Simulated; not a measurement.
# PbPdY, r2SCAN: a self-consistent calculation at fixed positions

Program: an electronic-structure code (development build), plane waves with its own PAW datasets. The cell is a known structure type with other elements put in, at an estimated volume. It was generated, and needn't be a real material.

## Input

Lengths are in Å, energies in eV and positions fractional. Keys for the starting density, mixing and convergence are left out.

```yaml
crystal:
  lattice:
    - [0.0, 3.318688, 3.318688]
    - [3.318688, 0.0, 3.318688]
    - [3.318688, 3.318688, 0.0]
  atoms:
    - { symbol: Pb, position: [0.0, 0.0, 0.0] }
    - { symbol: Pd, position: [0.25, 0.25, 0.25] }
    - { symbol: "Y", position: [0.5, 0.5, 0.5] }
kpoints:
  mp_grid: { grid: [5, 5, 5], shift: [0.0, 0.0, 0.0] }
magnetization:
  spin_polarized: false
scf:
  occupations: { method: fermi_dirac }
  lower_state_search: "off"
hamiltonian:
  pseudopotentials: { kind: paw }
  xc: r2scan
basis:
  ecutwfc: 500
```

## Result

- Free energy: -22768.7752 eV per cell, -7589.5917 eV per atom (its zero depends on the PAW datasets)
- Energy extrapolated to zero smearing: -22768.7368 eV per cell
- Valence electrons: 43
- k-points at the start of the run: 10
- Spin: not polarised

Electrons near each atom are the smooth valence density's integral over a sphere (radii in Å: Pb 1.40, Pd 1.40, Y 1.40). The spheres may overlap, only waves up to 11 Å⁻¹ are summed, and the values aren't ionic charges.

| Atom | Electrons |
|---|---|
| Pb 1 | 12.20 |
| Pd 2 | 17.47 |
| Y 3 | 8.85 |

Long-wave Fourier components of the smooth valence density, as the integral over the cell of the density times exp(-iG·r), in electrons:

| h k l | d, Å | Re | Im |
|---|---|---|---|
| 0 1 0 | 3.832 | 2.72 | -13.7 |
| 1 0 0 | 3.832 | 2.72 | -13.7 |
| 0 0 1 | 3.832 | 2.72 | -13.7 |
| 1 1 1 | 3.832 | 2.72 | 13.7 |
| 0 1 1 | 3.319 | 1.49 | 0.00 |
| 1 0 1 | 3.319 | 1.49 | 0.00 |
| 1 1 0 | 3.319 | 1.49 | 0.00 |
| 0 1 -1 | 2.347 | 18.4 | 0.00 |
| 1 0 -1 | 2.347 | 18.4 | 0.00 |
| 1 -1 0 | 2.347 | 18.4 | 0.00 |
| 1 2 1 | 2.347 | 18.4 | 0.00 |
| 2 1 1 | 2.347 | 18.4 | 0.00 |
| 1 1 2 | 2.347 | 18.4 | 0.00 |
| 0 2 1 | 2.001 | 1.38 | 7.32 |

This state isn't known to be the ground state.
